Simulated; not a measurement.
# Ag2La2Sb4, HSE06: a self-consistent calculation at fixed positions

Program: an electronic-structure code (development build), plane waves with its own PAW datasets. The cell is strained, with displaced atoms. It was generated, and needn't be a real material.

## Input

Lengths are in Å, energies in eV and positions fractional. Keys for the starting density, mixing and convergence are left out.

```yaml
crystal:
  lattice:
    - [4.373726, 0.011795, -0.000645]
    - [0.011795, 4.370695, 0.015993]
    - [-0.001596, 0.039576, 10.876314]
  atoms:
    - { symbol: Ag, position: [0.752996, 0.256242, 0.005957] }
    - { symbol: Ag, position: [0.230984, 0.754432, 0.006565] }
    - { symbol: La, position: [0.256598, 0.23882, 0.766502] }
    - { symbol: La, position: [0.772204, 0.752403, 0.237706] }
    - { symbol: Sb, position: [0.238716, 0.245331, 0.323732] }
    - { symbol: Sb, position: [0.743087, 0.735577, 0.675873] }
    - { symbol: Sb, position: [0.750935, 0.253639, 0.502701] }
    - { symbol: Sb, position: [0.259106, 0.743314, 0.500028] }
kpoints:
  mp_grid: { grid: [3, 3, 1], shift: [0, 0, 0] }
magnetization:
  spin_polarized: false
scf:
  occupations: { method: fermi_dirac }
hamiltonian:
  pseudopotentials: { kind: paw }
  xc: hse06
basis:
  ecutwfc: 420
```

## Result

The hybrid ran on the mesh above. Its free energy and density were then corrected to a 4×4×2 mesh, by adding the change that a PBE run showed between the two meshes.

- Free energy: -53651.5799 eV per cell, -6706.4475 eV per atom (its zero depends on the PAW datasets)
- Valence electrons: 120
- k-points at the start of the run: 5
- Spin: not polarised

Electrons near each atom are the smooth valence density's integral over a sphere (radii in Å: Ag 1.40, La 1.40, Sb 1.40). The spheres may overlap, only waves up to 11 Å⁻¹ are summed, and the values aren't ionic charges.

| Atom | Electrons |
|---|---|
| Ag 1 | 17.98 |
| Ag 2 | 17.99 |
| La 3 | 8.17 |
| La 4 | 8.19 |
| Sb 5 | 13.30 |
| Sb 6 | 13.31 |
| Sb 7 | 13.24 |
| Sb 8 | 13.23 |

Long-wave Fourier components of the smooth valence density, as its integral over the cell times exp(-iG·r), in electrons:

| h k l | d, Å | Re | Im |
|---|---|---|---|
| 0 0 1 | 10.876 | -2.80 | -1.25 |
| 0 0 2 | 5.438 | 27.8 | -2.69 |
| 1 0 0 | 4.374 | 2.52 | 0.10 |
| 0 1 0 | 4.371 | -1.06 | -0.02 |
| 0 1 1 | 4.066 | -6.61 | -1.00 |
| 1 0 -1 | 4.058 | 10.5 | 2.20 |
| 1 0 1 | 4.057 | -5.47 | -2.39 |
| 0 1 -1 | 4.045 | 8.40 | 0.71 |
| 0 0 3 | 3.625 | 25.5 | -2.65 |
| 0 1 2 | 3.419 | 16.2 | 1.00 |
| 1 0 -2 | 3.409 | -16.7 | -0.47 |
| 1 0 2 | 3.408 | 18.2 | 0.74 |
| 0 1 -2 | 3.395 | -17.8 | -1.01 |
| 1 1 0 | 3.100 | 17.7 | -1.59 |

This state isn't known to be the ground state.
